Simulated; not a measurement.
# Yb4Cd2Sb4, r2SCAN +U: a self-consistent calculation at fixed positions

Program: an electronic-structure code (development build), plane waves with its own PAW datasets. The cell matches entry 4109270 of the Crystallography Open Database, at 1.044 times its volume per atom.

## Input

Lengths are in Å, energies in eV and positions fractional. Keys for the starting density, mixing and convergence are left out.

```yaml
crystal:
  lattice:
    - [4.684488, 0.0, 0.0]
    - [2.342244, -8.833623, 0.0]
    - [0.0, 0.0, -7.280715]
  atoms:
    - { symbol: Yb, position: [0.30247, 0.39506, 0.47018] }
    - { symbol: Yb, position: [0.69753, 0.60494, 0.97018] }
    - { symbol: Yb, position: [0.47879, 0.04242, 0.77876] }
    - { symbol: Yb, position: [0.52121, 0.95758, 0.27876] }
    - { symbol: Cd, position: [0.09896, 0.80208, 0.60448] }
    - { symbol: Cd, position: [0.90104, 0.19792, 0.10448] }
    - { symbol: Sb, position: [0.06721, 0.86558, 0.0] }
    - { symbol: Sb, position: [0.93279, 0.13442, 0.5] }
    - { symbol: Sb, position: [0.32152, 0.35696, 0.98907] }
    - { symbol: Sb, position: [0.67848, 0.64304, 0.48907] }
kpoints:
  mp_grid: { grid: [4, 2, 3], shift: [0.0, 0.5, 0.0] }
magnetization:
  spin_polarized: false
scf:
  occupations: { method: fermi_dirac, width: 0.0634 }
hamiltonian:
  pseudopotentials: { kind: paw }
  xc: r2scan
  hubbard:
    projectors: all-electron-ortho-atomic
    sites: [{ species: Cd, l: d, u_eff: 9.29 }]
basis:
  ecutwfc: 500
```

## Result

- Free energy: -97764.9145 eV per cell, -9776.4915 eV per atom (its zero depends on the PAW datasets)
- Energy extrapolated to zero smearing: -97764.8713 eV per cell
- Valence electrons: 196
- k-points at the start of the run: 8
- Spin: not polarised

Electrons near each atom are the smooth valence density's integral over a sphere (radii in Å: Yb 1.40, Cd 1.40, Sb 1.40). The spheres may overlap, only waves up to 11 Å⁻¹ are summed, and the values aren't ionic charges.

| Atom | Electrons |
|---|---|
| Yb 1 | 21.95 |
| Yb 2 | 21.95 |
| Yb 3 | 22.03 |
| Yb 4 | 22.03 |
| Cd 5 | 18.76 |
| Cd 6 | 18.76 |
| Sb 7 | 13.25 |
| Sb 8 | 13.25 |
| Sb 9 | 13.21 |
| Sb 10 | 13.21 |

Eigenvalues of the Hubbard occupation matrices (for one spin):

- Cd 5 4d: 1.00 1.00 1.00 1.00 1.00
- Cd 6 4d: 1.00 1.00 1.00 1.00 1.00

Long-wave Fourier components of the smooth valence density, as its integral over the cell times exp(-iG·r), in electrons:

| h k l | d, Å | Re | Im |
|---|---|---|---|
| 0 1 0 | 8.834 | 21.3 | 0.00 |
| 0 1 1 | 5.618 | -12.8 | -3.92 |
| 0 1 -1 | 5.618 | 12.8 | -3.92 |
| 1 0 0 | 4.528 | -14.0 | 0.00 |
| 1 1 0 | 4.528 | -14.0 | 0.00 |
| 0 2 0 | 4.417 | 9.62 | 0.00 |
| 1 0 1 | 3.845 | 10.6 | 19.9 |
| 1 0 -1 | 3.845 | -10.6 | 19.9 |
| 1 1 1 | 3.845 | -10.6 | -19.9 |
| 1 1 -1 | 3.845 | 10.6 | -19.9 |
| 0 2 1 | 3.776 | 12.3 | -11.6 |
| 0 2 -1 | 3.776 | -12.3 | -11.6 |
| 1 2 0 | 3.666 | 14.5 | 0.00 |
| 1 -1 0 | 3.666 | 14.5 | 0.00 |

This state isn't known to be the ground state.
